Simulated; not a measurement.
# SiSe4SrLi2, PBE: a self-consistent calculation at fixed positions

Program: an electronic-structure code (development build), plane waves with its own PAW datasets. The cell is a known structure type with other elements put in, then strained and with its atoms displaced. It was generated, and needn't be a real material.

## Input

Lengths are in Å, energies in eV and positions fractional. Keys for the starting density, mixing and convergence are left out.

```yaml
crystal:
  lattice:
    - [-3.328152, 3.335364, 3.978217]
    - [3.27433, -3.410148, 3.995909]
    - [3.347132, 3.429128, -4.041336]
  atoms:
    - { symbol: Si, position: [0.523656, 0.513755, 0.033273] }
    - { symbol: Se, position: [0.136757, 0.545002, 0.997722] }
    - { symbol: Se, position: [0.485221, 0.483376, 0.61911] }
    - { symbol: Se, position: [0.519692, 0.119409, 0.965394] }
    - { symbol: Se, position: [0.876891, 0.922032, 0.442913] }
    - { symbol: Sr, position: [0.998189, 0.029329, 0.016123] }
    - { symbol: Li, position: [0.735353, 0.247733, 0.471209] }
    - { symbol: Li, position: [0.26467, 0.766035, 0.522951] }
kpoints:
  mp_grid: { grid: [4, 4, 4], shift: [0.0, 0.5, 0.0] }
magnetization:
  spin_polarized: false
scf:
  occupations: { method: fermi_dirac }
  lower_state_search: "off"
hamiltonian:
  pseudopotentials: { kind: paw }
  xc: pbe
basis:
  ecutwfc: 420
```

## Result

- Free energy: -26474.6469 eV per cell, -3309.3309 eV per atom (its zero depends on the PAW datasets)
- Energy extrapolated to zero smearing: -26474.6469 eV per cell
- Valence electrons: 84
- k-points at the start of the run: 32
- Spin: not polarised

Electrons near each atom are the smooth valence density's integral over a sphere (radii in Å: Si 1.40, Se 1.40, Sr 1.40, Li 1.40). The spheres may overlap, only waves up to 11 Å⁻¹ are summed, and the values aren't ionic charges.

| Atom | Electrons |
|---|---|
| Si 1 | 3.43 |
| Se 2 | 15.11 |
| Se 3 | 15.11 |
| Se 4 | 15.21 |
| Se 5 | 15.11 |
| Sr 6 | 8.02 |
| Li 7 | 2.99 |
| Li 8 | 2.98 |

Long-wave Fourier components of the smooth valence density, as its integral over the cell times exp(-iG·r), in electrons:

| h k l | d, Å | Re | Im |
|---|---|---|---|
| 0 1 -1 | 5.206 | -4.83 | 0.36 |
| 1 0 -1 | 5.128 | -3.18 | -0.58 |
| 1 0 0 | 5.111 | -4.28 | 0.06 |
| 0 1 0 | 5.060 | 0.22 | -1.62 |
| 0 0 1 | 4.744 | 8.66 | 6.36 |
| 1 -1 0 | 4.718 | 8.59 | 4.11 |
| 1 1 -1 | 3.986 | -22.7 | 2.39 |
| 1 -1 1 | 3.382 | -25.3 | -1.05 |
| 1 -1 -1 | 3.311 | -30.5 | -3.29 |
| 1 1 -2 | 3.087 | 10.5 | 37.9 |
| 0 2 -1 | 3.050 | 1.56 | -34.1 |
| 2 0 -1 | 3.040 | 6.86 | -34.5 |
| 1 1 0 | 3.018 | 11.7 | 29.9 |
| 0 1 -2 | 2.844 | 7.12 | -19.7 |

This state isn't known to be the ground state.
